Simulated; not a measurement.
# Na6Al2P4, a composed functional: a self-consistent calculation at fixed positions

Program: an electronic-structure code (development build), plane waves with its own PAW datasets. The cell is strained, with displaced atoms. It was generated, and needn't be a real material.

## Input

Lengths are in Å, energies in eV and positions fractional. Keys for the starting density, mixing and convergence are left out.

```yaml
crystal:
  lattice:
    - [0.107073, -0.057141, 6.097851]
    - [6.565188, -0.014586, 0.119337]
    - [3.214851, 6.691405, -3.051288]
  atoms:
    - { symbol: Na, position: [0.253054, 0.51561, 0.024516] }
    - { symbol: Na, position: [0.760655, 0.515254, 0.99324] }
    - { symbol: Al, position: [0.239741, 0.008534, 0.976927] }
    - { symbol: Al, position: [0.743707, 0.996351, 0.987283] }
    - { symbol: P, position: [0.106229, 0.08557, 0.180198] }
    - { symbol: P, position: [0.887042, 0.931334, 0.794375] }
    - { symbol: P, position: [0.404203, 0.273486, 0.81496] }
    - { symbol: P, position: [0.56735, 0.73011, 0.194922] }
    - { symbol: Na, position: [0.285976, 0.003169, 0.614415] }
    - { symbol: Na, position: [0.724457, 0.98831, 0.375009] }
    - { symbol: Na, position: [0.210351, 0.621712, 0.377948] }
    - { symbol: Na, position: [0.827394, 0.409296, 0.594569] }
kpoints:
  mp_grid: { grid: [3, 3, 3], shift: [0.5, 0.0, 0.0] }
magnetization:
  spin_polarized: false
scf:
  occupations: { method: fermi_dirac }
  lower_state_search: "off"
hamiltonian:
  pseudopotentials: { kind: paw }
  xc: { exchange: r2scan, correlation: pbesol }
basis:
  ecutwfc: 500
```

## Result

- Free energy: -13081.8853 eV per cell, -1090.1571 eV per atom (its zero depends on the PAW datasets)
- Energy extrapolated to zero smearing: -13081.8853 eV per cell
- Valence electrons: 80
- k-points at the start of the run: 14
- Spin: not polarised

Electrons near each atom are the smooth valence density's integral over a sphere (radii in Å: Na 1.40, Al 1.40, P 1.39). The spheres may overlap, only waves up to 11 Å⁻¹ are summed, and the values aren't ionic charges.

| Atom | Electrons |
|---|---|
| Na 1 | 8.35 |
| Na 2 | 8.31 |
| Al 3 | 2.71 |
| Al 4 | 2.49 |
| P 5 | 4.68 |
| P 6 | 4.78 |
| P 7 | 4.75 |
| P 8 | 4.73 |
| Na 9 | 8.24 |
| Na 10 | 8.28 |
| Na 11 | 8.26 |
| Na 12 | 8.25 |

Long-wave Fourier components of the smooth valence density, as the integral over the cell of the density times exp(-iG·r), in electrons:

| h k l | d, Å | Re | Im |
|---|---|---|---|
| 0 0 1 | 6.669 | 2.08 | -1.85 |
| 0 1 0 | 5.897 | -2.56 | 2.74 |
| 0 1 1 | 5.879 | -1.04 | 1.60 |
| 1 0 -1 | 5.582 | -0.99 | -1.58 |
| 1 0 0 | 5.505 | 2.24 | -1.09 |
| 1 1 0 | 4.547 | 0.50 | -1.19 |
| 1 -1 -1 | 4.388 | -5.00 | -0.44 |
| 1 1 -1 | 3.786 | -10.3 | 3.85 |
| 1 1 1 | 3.728 | 8.59 | -1.11 |
| 0 1 -1 | 3.687 | -21.7 | -0.79 |
| 1 -1 -2 | 3.684 | 6.38 | -3.75 |
| 0 1 2 | 3.674 | -23.9 | 1.64 |
| 1 -1 0 | 3.648 | -5.91 | 1.08 |
| 1 0 -2 | 3.624 | 5.93 | 2.61 |

This state isn't known to be the ground state.
